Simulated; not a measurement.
# Cu6Sn2, a composed functional: a self-consistent calculation at fixed positions

Program: an electronic-structure code (development build), plane waves with its own PAW datasets. The cell matches entry 1524122 of the Crystallography Open Database, at 0.975 times its volume per atom.

## Input

Lengths are in Å, energies in eV and positions fractional. Keys for the starting density, mixing and convergence are left out.

```yaml
crystal:
  lattice:
    - [5.444456, 0.0, 0.0]
    - [0.0, 4.284162, 0.0]
    - [0.0, 0.0, 4.700678]
  atoms:
    - { symbol: Cu, position: [0.0, 0.5, 0.667] }
    - { symbol: Cu, position: [0.5, 0.0, 0.333] }
    - { symbol: Sn, position: [0.0, 0.0, 0.333] }
    - { symbol: Sn, position: [0.5, 0.5, 0.667] }
    - { symbol: Cu, position: [0.25, 0.0, 0.833] }
    - { symbol: Cu, position: [0.75, 0.0, 0.833] }
    - { symbol: Cu, position: [0.75, 0.5, 0.167] }
    - { symbol: Cu, position: [0.25, 0.5, 0.167] }
kpoints:
  mp_grid: { grid: [4, 4, 4], shift: [0.0, 0.0, 0.5] }
magnetization:
  spin_polarized: false
scf:
  occupations: { method: gaussian, width: 0.0482 }
  lower_state_search: "off"
hamiltonian:
  pseudopotentials: { kind: paw }
  xc:
    exchange: { pbe: { weight: 1.0, kappa: 0.899, mu: 0.1533 } }
    correlation: pbesol
basis:
  ecutwfc: 420
```

## Result

- Free energy: -51570.6731 eV per cell, -6446.3341 eV per atom (its zero depends on the PAW datasets)
- Energy extrapolated to zero smearing: -51570.6705 eV per cell
- Valence electrons: 142
- k-points at the start of the run: 18
- Spin: not polarised

Electrons near each atom are the smooth valence density's integral over a sphere (radii in Å: Cu 1.40, Sn 1.40). The spheres may overlap, only waves up to 11 Å⁻¹ are summed, and the values aren't ionic charges.

| Atom | Electrons |
|---|---|
| Cu 1 | 18.77 |
| Cu 2 | 18.77 |
| Sn 3 | 12.58 |
| Sn 4 | 12.58 |
| Cu 5 | 18.78 |
| Cu 6 | 18.78 |
| Cu 7 | 18.78 |
| Cu 8 | 18.78 |

Long-wave Fourier components of the smooth valence density, as its integral over the cell times exp(-iG·r), in electrons:

| h k l | d, Å | Re | Im |
|---|---|---|---|
| 0 0 1 | 4.701 | 5.99 | 0.00 |
| 1 0 1 | 3.558 | 0.00 | 10.9 |
| 1 0 -1 | 3.558 | 0.00 | -10.9 |
| 1 1 0 | 3.367 | -12.7 | 0.00 |
| 1 -1 0 | 3.367 | -12.7 | 0.00 |
| 0 1 1 | 3.166 | 0.00 | 11.1 |
| 0 1 -1 | 3.166 | 0.00 | -11.1 |
| 1 1 1 | 2.737 | 6.42 | 0.00 |
| 1 1 -1 | 2.737 | 6.42 | 0.00 |
| 1 -1 1 | 2.737 | 6.42 | 0.00 |
| 1 -1 -1 | 2.737 | 6.42 | 0.00 |
| 2 0 0 | 2.722 | -12.8 | 0.00 |
| 2 0 1 | 2.356 | -44.5 | 0.00 |
| 2 0 -1 | 2.356 | -44.5 | 0.00 |

This state isn't known to be the ground state.
